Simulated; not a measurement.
# As3Ag3Eu3, PBE: a self-consistent calculation at fixed positions

Program: an electronic-structure code (development build), plane waves with its own PAW datasets. The cell is a known structure type with other elements put in, at an estimated volume. It was generated, and needn't be a real material.

## Input

Lengths are in Å, energies in eV and positions fractional. Keys for the starting density, mixing and convergence are left out.

```yaml
crystal:
  lattice:
    - [7.45738447, 0.0, 0.0]
    - [-3.72869223, 6.45828507, 0.0]
    - [0.0, 0.0, 4.41832855]
  atoms:
    - { symbol: As, position: [0.3333, 0.6667, 0.0] }
    - { symbol: As, position: [0.6667, 0.3333, 0.0] }
    - { symbol: Ag, position: [0.2505, 0.0, 0.0] }
    - { symbol: Ag, position: [0.7495, 0.7495, 0.0] }
    - { symbol: Ag, position: [0.0, 0.2505, 0.0] }
    - { symbol: Eu, position: [0.5871, 0.0, 0.5] }
    - { symbol: Eu, position: [0.4129, 0.4129, 0.5] }
    - { symbol: Eu, position: [0.0, 0.5871, 0.5] }
    - { symbol: As, position: [0.0, 0.0, 0.5] }
kpoints:
  mp_grid: { grid: [3, 3, 4], shift: [0.0, 0.0, 0.0] }
magnetization:
  spin_polarized: true
scf:
  occupations: { method: fermi_dirac }
hamiltonian:
  pseudopotentials: { kind: paw }
  xc: pbe
basis:
  ecutwfc: 420
```

## Result

- Free energy: -63646.8753 eV per cell, -7071.8750 eV per atom (its zero depends on the PAW datasets)
- Energy extrapolated to zero smearing: -63646.7845 eV per cell
- Valence electrons: 153
- k-points at the start of the run: 12
- Spin: collinear
- Total spin moment of the cell: about 20.9 μB

Electrons near each atom are the smooth valence density's integral over a sphere (radii in Å: As 1.40, Ag 1.40, Eu 1.40). The spheres may overlap, only waves up to 11 Å⁻¹ are summed, and the values aren't ionic charges. The spin moments are the program's own, from other spheres that don't overlap.

| Atom | Electrons | Spin moment, μB |
|---|---|---|
| As 1 | 14.08 | -0.06 |
| As 2 | 14.08 | -0.06 |
| Ag 3 | 18.00 | 0.00 |
| Ag 4 | 18.00 | 0.00 |
| Ag 5 | 18.00 | 0.00 |
| Eu 6 | 14.80 | 6.75 |
| Eu 7 | 14.80 | 6.75 |
| Eu 8 | 14.80 | 6.75 |
| As 9 | 14.01 | -0.04 |

Long-wave Fourier components of the smooth valence density, as the integral over the cell of the density times exp(-iG·r), in electrons:

| h k l | d, Å | Re | Im |
|---|---|---|---|
| 0 1 0 | 6.458 | 6.76 | 0.00 |
| 1 0 0 | 6.458 | 6.76 | 0.00 |
| 1 -1 0 | 6.458 | 6.74 | 0.00 |
| 0 0 1 | 4.418 | 21.1 | 0.00 |
| 1 1 0 | 3.729 | 5.56 | -6.82 |
| 1 -2 0 | 3.729 | 5.56 | -6.82 |
| 2 -1 0 | 3.729 | 5.56 | 6.82 |
| 0 1 1 | 3.647 | -0.48 | 0.00 |
| 0 1 -1 | 3.647 | -0.48 | 0.00 |
| 1 0 1 | 3.647 | -0.48 | 0.00 |
| 1 0 -1 | 3.647 | -0.48 | 0.00 |
| 1 -1 1 | 3.647 | -0.49 | 0.00 |
| 1 -1 -1 | 3.647 | -0.49 | 0.00 |
| 0 2 0 | 3.229 | 6.43 | 0.00 |

This state isn't known to be the ground state.
